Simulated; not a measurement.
# F3KCu, a composed functional: a self-consistent calculation at fixed positions

Program: an electronic-structure code (development build), plane waves with its own PAW datasets. The cell is a known structure type with other elements put in, at an estimated volume. It was generated, and needn't be a real material.

## Input

Lengths are in Å, energies in eV and positions fractional. Keys for the starting density, mixing and convergence are left out.

```yaml
crystal:
  lattice:
    - [4.170038, 0.0, 0.0]
    - [0.0, 4.170038, 0.0]
    - [0.0, 0.0, 4.170038]
  atoms:
    - { symbol: F, position: [0.5, 0.0, 0.0], spin: 0.0 }
    - { symbol: F, position: [0.0, 0.5, 0.0], spin: 0.0 }
    - { symbol: F, position: [0.0, 0.0, 0.5], spin: 0.0 }
    - { symbol: K, position: [0.5, 0.5, 0.5], spin: 0.0 }
    - { symbol: Cu, position: [0.0, 0.0, 0.0], spin: 1.0 }
kpoints:
  mp_grid: { grid: [4, 4, 4], shift: [0, 0, 0] }
magnetization:
  spin_polarized: true
scf:
  occupations: { method: gaussian, width: 0.0946 }
hamiltonian:
  pseudopotentials: { kind: paw }
  xc: { preset: r2scan0, exx: 0.357 }
basis:
  ecutwfc: 500
```

## Result

- Free energy: -10601.7067 eV per cell, -2120.3413 eV per atom (its zero depends on the PAW datasets)
- Energy extrapolated to zero smearing: -10601.7067 eV per cell
- Valence electrons: 49
- k-points at the start of the run: 10
- Spin: collinear
- Total spin moment of the cell: about 1.0 μB

Electrons near each atom are the smooth valence density's integral over a sphere (radii in Å: F 0.96, K 1.40, Cu 1.40). The spheres may overlap, only waves up to 11 Å⁻¹ are summed, and the values aren't ionic charges. The spin moments are the program's own, from other spheres that don't overlap.

| Atom | Electrons | Spin moment, μB |
|---|---|---|
| F 1 | 6.77 | 0.01 |
| F 2 | 6.76 | 0.05 |
| F 3 | 6.77 | 0.01 |
| K 4 | 7.73 | 0.00 |
| Cu 5 | 18.20 | 0.92 |

Long-wave Fourier components of the smooth valence density, as the integral over the cell of the density times exp(-iG·r), in electrons:

| h k l | d, Å | Re | Im |
|---|---|---|---|
| 0 0 1 | 4.170 | 15.9 | 0.00 |
| 0 1 0 | 4.170 | 16.0 | 0.00 |
| 1 0 0 | 4.170 | 15.9 | 0.00 |
| 0 1 1 | 2.949 | 13.7 | 0.00 |
| 0 1 -1 | 2.949 | 13.7 | 0.00 |
| 1 0 1 | 2.949 | 13.6 | 0.00 |
| 1 0 -1 | 2.949 | 13.6 | 0.00 |
| 1 1 0 | 2.949 | 13.7 | 0.00 |
| 1 -1 0 | 2.949 | 13.7 | 0.00 |
| 1 1 1 | 2.408 | -5.49 | 0.00 |
| 1 1 -1 | 2.408 | -5.49 | 0.00 |
| 1 -1 1 | 2.408 | -5.49 | 0.00 |
| 1 -1 -1 | 2.408 | -5.49 | 0.00 |
| 0 0 2 | 2.085 | 27.5 | 0.00 |

This state isn't known to be the ground state.
